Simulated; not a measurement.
# InEr3N, r2SCAN: a self-consistent calculation at fixed positions

Program: an electronic-structure code (development build), plane waves with its own PAW datasets. The cell is disordered. It was generated, and needn't be a real material.

## Input

Lengths are in Å, energies in eV and positions fractional. Keys for the starting density, mixing and convergence are left out.

```yaml
crystal:
  lattice:
    - [4.88463, 0.521606, 0.396461]
    - [-1.022164, 4.543179, -0.200308]
    - [-0.668816, 1.067701, 5.025968]
  atoms:
    - { symbol: In, position: [0.277269, 0.595178, 0.60001] }
    - { symbol: Er, position: [0.959009, 0.498193, 0.123416] }
    - { symbol: Er, position: [0.81443, 0.931673, 0.565874] }
    - { symbol: Er, position: [0.387599, 0.066896, 0.964873] }
    - { symbol: "N", position: [0.480716, 0.394426, 0.312951] }
kpoints:
  mp_grid: { grid: [4, 4, 4], shift: [0.0, 0.0, 0.0] }
magnetization:
  spin_polarized: false
scf:
  occupations: { method: fermi_dirac }
  lower_state_search: standard
hamiltonian:
  pseudopotentials: { kind: paw }
  xc: r2scan
basis:
  ecutwfc: 500
```

## Result

- Free energy: -42287.0426 eV per cell, -8457.4085 eV per atom (its zero depends on the PAW datasets)
- Energy extrapolated to zero smearing: -42286.5048 eV per cell
- Valence electrons: 84
- k-points at the start of the run: 36
- Spin: not polarised

Electrons near each atom are the smooth valence density's integral over a sphere (radii in Å: In 1.40, Er 1.40, N 1.02). The spheres may overlap, only waves up to 11 Å⁻¹ are summed, and the values aren't ionic charges.

| Atom | Electrons |
|---|---|
| In 1 | 11.81 |
| Er 2 | 20.05 |
| Er 3 | 20.05 |
| Er 4 | 20.03 |
| N 5 | 4.60 |

Long-wave Fourier components of the smooth valence density, as its integral over the cell times exp(-iG·r), in electrons:

| h k l | d, Å | Re | Im |
|---|---|---|---|
| 0 0 1 | 5.090 | 4.14 | 0.63 |
| 1 0 0 | 4.894 | 4.91 | -1.17 |
| 0 1 0 | 4.548 | 2.97 | 2.97 |
| 0 1 1 | 3.755 | -10.2 | 3.19 |
| 1 -1 0 | 3.540 | -10.8 | -1.74 |
| 1 0 -1 | 3.539 | -7.73 | -5.32 |
| 1 0 1 | 3.517 | -0.10 | -21.8 |
| 1 1 0 | 3.156 | -21.1 | 15.0 |
| 1 -1 -1 | 3.133 | -15.4 | -38.2 |
| 0 1 -1 | 3.116 | 2.53 | -32.1 |
| 1 1 1 | 2.846 | -35.5 | -17.2 |
| 1 -1 1 | 2.722 | -31.6 | -19.2 |
| 0 0 2 | 2.545 | 20.6 | -21.0 |
| 1 1 -1 | 2.544 | -17.5 | -28.9 |

This state isn't known to be the ground state.
